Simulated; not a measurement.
# Ba2Zn2S2O2, r2SCAN: a self-consistent calculation at fixed positions

Program: an electronic-structure code (development build), plane waves with its own PAW datasets. The cell is strained, with displaced atoms. It was generated, and needn't be a real material.

## Input

Lengths are in Å, energies in eV and positions fractional. Keys for the starting density, mixing and convergence are left out.

```yaml
crystal:
  lattice:
    - [3.845231, 0.023331, -0.029356]
    - [1.884768, -6.178118, -0.046517]
    - [0.045329, -0.030306, -5.930928]
  atoms:
    - { symbol: Ba, position: [0.372063, 0.186221, 0.77611] }
    - { symbol: Ba, position: [0.608856, 0.82499, 0.27507] }
    - { symbol: Zn, position: [0.116432, 0.766218, 0.659982] }
    - { symbol: Zn, position: [0.877301, 0.186258, 0.216986] }
    - { symbol: S, position: [0.726259, 0.599566, 0.756174] }
    - { symbol: S, position: [0.303536, 0.383231, 0.246199] }
    - { symbol: O, position: [0.041433, 0.955669, 0.0016] }
    - { symbol: O, position: [0.965218, 0.057536, 0.484413] }
kpoints:
  mp_grid: { grid: [5, 3, 3], shift: [0.5, 0.0, 0.5] }
magnetization:
  spin_polarized: false
scf:
  occupations: { method: fermi_dirac }
  lower_state_search: "off"
hamiltonian:
  pseudopotentials: { kind: paw }
  xc: r2scan
basis:
  ecutwfc: 500
```

## Result

- Free energy: -21537.6930 eV per cell, -2692.2116 eV per atom (its zero depends on the PAW datasets)
- Energy extrapolated to zero smearing: -21537.6930 eV per cell
- Valence electrons: 68
- k-points at the start of the run: 23
- Spin: not polarised

Electrons near each atom are the smooth valence density's integral over a sphere (radii in Å: Ba 1.40, Zn 1.40, S 1.32, O 0.95). The spheres may overlap, only waves up to 11 Å⁻¹ are summed, and the values aren't ionic charges.

| Atom | Electrons |
|---|---|
| Ba 1 | 7.46 |
| Ba 2 | 7.47 |
| Zn 3 | 11.58 |
| Zn 4 | 12.38 |
| S 5 | 5.51 |
| S 6 | 5.49 |
| O 7 | 5.69 |
| O 8 | 5.78 |

Long-wave Fourier components of the smooth valence density, as the integral over the cell of the density times exp(-iG·r), in electrons:

| h k l | d, Å | Re | Im |
|---|---|---|---|
| 0 1 0 | 6.189 | 14.6 | -0.34 |
| 0 0 1 | 5.930 | -3.09 | -2.11 |
| 0 1 1 | 4.304 | -12.1 | -9.35 |
| 0 1 -1 | 4.260 | 12.6 | -1.23 |
| 1 0 0 | 3.684 | 14.7 | -0.20 |
| 1 1 0 | 3.659 | 13.7 | 1.93 |
| 1 0 1 | 3.146 | 7.96 | 1.00 |
| 1 1 1 | 3.139 | -7.51 | -5.78 |
| 1 0 -1 | 3.113 | -12.2 | 1.56 |
| 0 2 0 | 3.095 | -10.4 | -4.56 |
| 1 1 -1 | 3.090 | 3.96 | 0.59 |
| 0 0 2 | 2.965 | -13.7 | -8.07 |
| 1 -1 0 | 2.830 | 5.42 | 0.76 |
| 1 2 0 | 2.796 | 7.21 | -2.37 |

This state isn't known to be the ground state.
